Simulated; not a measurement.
# W3Sc, PBEsol: a self-consistent calculation at fixed positions

Program: an electronic-structure code (development build), plane waves with its own PAW datasets. The cell is a known structure type with other elements put in, at an estimated volume. It was generated, and needn't be a real material.

## Input

Lengths are in Å, energies in eV and positions fractional. Keys for the starting density, mixing and convergence are left out.

```yaml
crystal:
  lattice:
    - [4.102862, 0.0, 0.0]
    - [0.0, 4.102862, 0.0]
    - [0.0, 0.0, 4.102862]
  atoms:
    - { symbol: W, position: [0.0, 0.5, 0.5] }
    - { symbol: W, position: [0.5, 0.0, 0.5] }
    - { symbol: W, position: [0.5, 0.5, 0.0] }
    - { symbol: Sc, position: [0.0, 0.0, 0.0] }
kpoints:
  mp_grid: { grid: [5, 5, 5], shift: [0.5, 0.5, 0.5] }
magnetization:
  spin_polarized: false
scf:
  occupations: { method: fermi_dirac }
  lower_state_search: "off"
hamiltonian:
  pseudopotentials: { kind: paw }
  xc: pbesol
basis:
  ecutwfc: 420
```

## Result

- Free energy: -32878.7388 eV per cell, -8219.6847 eV per atom (its zero depends on the PAW datasets)
- Energy extrapolated to zero smearing: -32878.6528 eV per cell
- Valence electrons: 53
- k-points at the start of the run: 10
- Spin: not polarised

Electrons near each atom are the smooth valence density's integral over a sphere (radii in Å: W 1.40, Sc 1.40). The spheres may overlap, only waves up to 11 Å⁻¹ are summed, and the values aren't ionic charges.

| Atom | Electrons |
|---|---|
| W 1 | 12.46 |
| W 2 | 12.46 |
| W 3 | 12.46 |
| Sc 4 | 9.99 |

Long-wave Fourier components of the smooth valence density, as its integral over the cell times exp(-iG·r), in electrons:

| h k l | d, Å | Re | Im |
|---|---|---|---|
| 0 0 1 | 4.103 | -1.76 | 0.00 |
| 0 1 0 | 4.103 | -1.76 | 0.00 |
| 1 0 0 | 4.103 | -1.76 | 0.00 |
| 0 1 1 | 2.901 | -0.86 | 0.00 |
| 0 1 -1 | 2.901 | -0.86 | 0.00 |
| 1 0 1 | 2.901 | -0.86 | 0.00 |
| 1 0 -1 | 2.901 | -0.86 | 0.00 |
| 1 1 0 | 2.901 | -0.86 | 0.00 |
| 1 -1 0 | 2.901 | -0.86 | 0.00 |
| 1 1 1 | 2.369 | 20.8 | 0.00 |
| 1 1 -1 | 2.369 | 20.8 | 0.00 |
| 1 -1 1 | 2.369 | 20.8 | 0.00 |
| 1 -1 -1 | 2.369 | 20.8 | 0.00 |
| 0 0 2 | 2.051 | 16.3 | 0.00 |

This state isn't known to be the ground state.
